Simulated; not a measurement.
# Zn12Sm3EuSn6, a composed functional: a self-consistent calculation at fixed positions

Program: an electronic-structure code (development build), plane waves with its own PAW datasets. The cell is a crystal's, with a point defect. It was generated, and needn't be a real material.

## Input

Lengths are in Å, energies in eV and positions fractional. Keys for the starting density, mixing and convergence are left out.

```yaml
crystal:
  lattice:
    - [7.769672, 0.015703, 0.011069]
    - [-3.871237, 6.708796, -0.035392]
    - [0.011831, -0.036849, 8.272932]
  atoms:
    - { symbol: Zn, position: [0.211214, 0.016915, 0.991923] }
    - { symbol: Zn, position: [0.191088, 0.001797, 0.506961] }
    - { symbol: Zn, position: [0.812823, 0.815909, 0.983274] }
    - { symbol: Zn, position: [0.80583, 0.807382, 0.515395] }
    - { symbol: Zn, position: [0.010541, 0.18217, 0.996093] }
    - { symbol: Zn, position: [0.9895, 0.188705, 0.493954] }
    - { symbol: Sm, position: [0.338976, 0.678314, 0.011122] }
    - { symbol: Sm, position: [0.332724, 0.662895, 0.49082] }
    - { symbol: Sm, position: [0.660482, 0.336982, 0.00049] }
    - { symbol: Eu, position: [0.639957, 0.338547, 0.498457] }
    - { symbol: Sn, position: [0.367834, 0.991446, 0.246529] }
    - { symbol: Sn, position: [0.37811, 0.993466, 0.755968] }
    - { symbol: Sn, position: [0.61241, 0.625161, 0.243624] }
    - { symbol: Sn, position: [0.604045, 0.619458, 0.747757] }
    - { symbol: Sn, position: [0.005306, 0.376722, 0.250898] }
    - { symbol: Sn, position: [0.01637, 0.407921, 0.763435] }
    - { symbol: Zn, position: [0.710621, 0.001275, 0.254872] }
    - { symbol: Zn, position: [0.715651, 0.982339, 0.760317] }
    - { symbol: Zn, position: [0.265542, 0.27391, 0.262005] }
    - { symbol: Zn, position: [0.274893, 0.278893, 0.75774] }
    - { symbol: Zn, position: [0.987349, 0.699211, 0.240653] }
    - { symbol: Zn, position: [0.997244, 0.713711, 0.731014] }
kpoints:
  mp_grid: { grid: [3, 3, 2], shift: [0.5, 0.0, 0.5] }
magnetization:
  spin_polarized: false
scf:
  occupations: { method: fermi_dirac }
  lower_state_search: "off"
hamiltonian:
  pseudopotentials: { kind: paw }
  xc: { exchange: slater, correlation: pbe }
basis:
  ecutwfc: 420
```

## Result

- Free energy: -105908.3908 eV per cell, -4814.0178 eV per atom (its zero depends on the PAW datasets)
- Energy extrapolated to zero smearing: -105906.7058 eV per cell
- Valence electrons: 293
- k-points at the start of the run: 9
- Spin: not polarised

Electrons near each atom are the smooth valence density's integral over a sphere (radii in Å: Zn 1.40, Sm 1.40, Eu 1.40, Sn 1.40). The spheres may overlap, only waves up to 11 Å⁻¹ are summed, and the values aren't ionic charges.

| Atom | Electrons |
|---|---|
| Zn 1 | 11.62 |
| Zn 2 | 11.47 |
| Zn 3 | 11.47 |
| Zn 4 | 11.50 |
| Zn 5 | 11.49 |
| Zn 6 | 11.43 |
| Sm 7 | 13.77 |
| Sm 8 | 13.72 |
| Sm 9 | 13.70 |
| Eu 10 | 14.74 |
| Sn 11 | 12.61 |
| Sn 12 | 12.61 |
| Sn 13 | 12.56 |
| Sn 14 | 12.66 |
| Sn 15 | 12.65 |
| Sn 16 | 12.51 |
| Zn 17 | 11.28 |
| Zn 18 | 11.34 |
| Zn 19 | 11.36 |
| Zn 20 | 11.33 |
| Zn 21 | 11.26 |
| Zn 22 | 11.38 |

Long-wave Fourier components of the smooth valence density, as its integral over the cell times exp(-iG·r), in electrons:

| h k l | d, Å | Re | Im |
|---|---|---|---|
| 0 0 1 | 8.273 | 0.49 | 1.06 |
| 1 0 0 | 6.737 | 8.09 | -4.23 |
| 0 1 0 | 6.716 | 11.0 | 2.26 |
| 1 -1 0 | 6.714 | 15.4 | 0.35 |
| 0 1 -1 | 5.237 | 6.31 | -1.65 |
| 1 -1 1 | 5.231 | 1.12 | 5.48 |
| 1 0 -1 | 5.229 | 1.17 | -1.79 |
| 1 0 1 | 5.219 | -0.77 | -0.67 |
| 1 -1 -1 | 5.195 | -4.41 | -2.27 |
| 0 1 1 | 5.192 | -0.80 | 1.29 |
| 0 0 2 | 4.136 | -15.7 | 3.29 |
| 1 1 0 | 3.886 | -14.3 | -25.7 |
| 2 -1 0 | 3.885 | -9.70 | 28.3 |
| 1 -2 0 | 3.873 | -2.44 | -17.3 |

This state isn't known to be the ground state.
